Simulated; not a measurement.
# Sn, a composed functional: a self-consistent calculation at fixed positions

Program: an electronic-structure code (development build), plane waves with its own PAW datasets. The cell is a known structure type with other elements put in, at an estimated volume. It was generated, and needn't be a real material.

## Input

Lengths are in Å, energies in eV and positions fractional. Keys for the starting density, mixing and convergence are left out.

```yaml
crystal:
  lattice:
    - [0.0, 2.335408, 2.335408]
    - [2.335408, 0.0, 2.335408]
    - [2.335408, 2.335408, 0.0]
  atoms:
    - { symbol: Sn, position: [0.0, 0.0, 0.0] }
kpoints:
  mp_grid: { grid: [4, 4, 4], shift: [0, 0, 0] }
magnetization:
  spin_polarized: false
scf:
  occupations: { method: fermi_dirac }
hamiltonian:
  pseudopotentials: { kind: paw }
  xc:
    exchange: pbe
    correlation: pbe
    exx: { coeff: 0.251, omega: 0.156 }
basis:
  ecutwfc: 420
```

## Result

The hybrid ran on the mesh above. Its free energy and density were then corrected to a 7×7×7 mesh, by adding the change that a PBE run showed between the two meshes.

- Free energy: -6028.1790 eV per cell, -6028.1790 eV per atom (its zero depends on the PAW datasets)
- Valence electrons: 14
- k-points at the start of the run: 8
- Spin: not polarised

Electrons near each atom are the smooth valence density's integral over a sphere (radii in Å: Sn 1.40). The spheres may overlap, only waves up to 11 Å⁻¹ are summed, and the values aren't ionic charges.

| Atom | Electrons |
|---|---|
| Sn 1 | 12.14 |

Long-wave Fourier components of the smooth valence density, as its integral over the cell times exp(-iG·r), in electrons:

| h k l | d, Å | Re | Im |
|---|---|---|---|
| 0 0 1 | 2.697 | 7.35 | 0.00 |
| 0 1 0 | 2.697 | 7.35 | 0.00 |
| 1 0 0 | 2.697 | 7.35 | 0.00 |
| 1 1 1 | 2.697 | 7.35 | 0.00 |
| 0 1 1 | 2.335 | 6.31 | 0.00 |
| 1 0 1 | 2.335 | 6.31 | 0.00 |
| 1 1 0 | 2.335 | 6.31 | 0.00 |
| 0 1 -1 | 1.651 | 3.94 | 0.00 |
| 1 0 -1 | 1.651 | 3.94 | 0.00 |
| 1 1 2 | 1.651 | 3.94 | 0.00 |
| 1 2 1 | 1.651 | 3.94 | 0.00 |
| 1 -1 0 | 1.651 | 3.94 | 0.00 |
| 2 1 1 | 1.651 | 3.94 | 0.00 |
| 0 1 2 | 1.408 | 2.89 | 0.00 |

This state isn't known to be the ground state.
